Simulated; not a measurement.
# ScC4Al8, r2SCAN: a self-consistent calculation at fixed positions

Program: an electronic-structure code (development build), plane waves with its own PAW datasets. The cell is a known structure type with other elements put in, at an estimated volume. It was generated, and needn't be a real material.

## Input

Lengths are in Å, energies in eV and positions fractional. Keys for the starting density, mixing and convergence are left out.

```yaml
crystal:
  lattice:
    - [0.0, 0.0, 4.795573]
    - [4.155077, -4.155077, 2.397787]
    - [4.155077, 4.155077, -2.397787]
  atoms:
    - { symbol: Sc, position: [0.0, 0.0, 0.0] }
    - { symbol: C, position: [0.5, 0.0, 0.5] }
    - { symbol: C, position: [0.5, 0.5, 0.0] }
    - { symbol: C, position: [0.0, 0.0, 0.5] }
    - { symbol: C, position: [0.0, 0.5, 0.0] }
    - { symbol: Al, position: [0.5, 0.781, 0.781] }
    - { symbol: Al, position: [0.281, 0.219, 0.781] }
    - { symbol: Al, position: [0.5, 0.219, 0.219] }
    - { symbol: Al, position: [0.719, 0.781, 0.219] }
    - { symbol: Al, position: [0.0, 0.3378, 0.3378] }
    - { symbol: Al, position: [0.3378, 0.6622, 0.3378] }
    - { symbol: Al, position: [0.0, 0.6622, 0.6622] }
    - { symbol: Al, position: [0.6622, 0.3378, 0.6622] }
kpoints:
  mp_grid: { grid: [4, 3, 3], shift: [0.0, 0.0, 0.0] }
magnetization:
  spin_polarized: false
scf:
  occupations: { method: cold, width: 0.1716 }
  lower_state_search: "off"
hamiltonian:
  pseudopotentials: { kind: paw }
  xc: r2scan
basis:
  ecutwfc: 500
```

## Result

- Free energy: -7458.0030 eV per cell, -573.6925 eV per atom (its zero depends on the PAW datasets)
- Energy extrapolated to zero smearing: -7458.0011 eV per cell
- Valence electrons: 51
- k-points at the start of the run: 14
- Spin: not polarised

Electrons near each atom are the smooth valence density's integral over a sphere (radii in Å: Sc 1.40, C 1.06, Al 1.40). The spheres may overlap, only waves up to 11 Å⁻¹ are summed, and the values aren't ionic charges.

| Atom | Electrons |
|---|---|
| Sc 1 | 9.68 |
| C 2 | 3.45 |
| C 3 | 3.45 |
| C 4 | 3.46 |
| C 5 | 3.46 |
| Al 6 | 2.43 |
| Al 7 | 2.43 |
| Al 8 | 2.43 |
| Al 9 | 2.43 |
| Al 10 | 2.26 |
| Al 11 | 2.26 |
| Al 12 | 2.26 |
| Al 13 | 2.26 |

Long-wave Fourier components of the smooth valence density, as its integral over the cell times exp(-iG·r), in electrons:

| h k l | d, Å | Re | Im |
|---|---|---|---|
| 0 0 1 | 5.876 | 6.65 | 0.00 |
| 0 1 0 | 5.876 | 6.65 | 0.00 |
| 0 1 1 | 4.155 | -2.44 | 0.00 |
| 0 1 -1 | 4.155 | -2.41 | 0.00 |
| 1 0 0 | 4.154 | 6.12 | 0.00 |
| 1 0 -1 | 4.154 | 6.13 | 0.00 |
| 1 1 0 | 4.154 | 6.13 | 0.00 |
| 1 1 -1 | 4.154 | 6.12 | 0.00 |
| 0 0 2 | 2.938 | 12.8 | 0.00 |
| 0 2 0 | 2.938 | 12.8 | 0.00 |
| 1 0 1 | 2.938 | 6.00 | 0.00 |
| 1 0 -2 | 2.938 | 6.00 | 0.00 |
| 1 1 1 | 2.938 | 5.98 | 0.00 |
| 1 1 -2 | 2.938 | 5.99 | 0.00 |

This state isn't known to be the ground state.
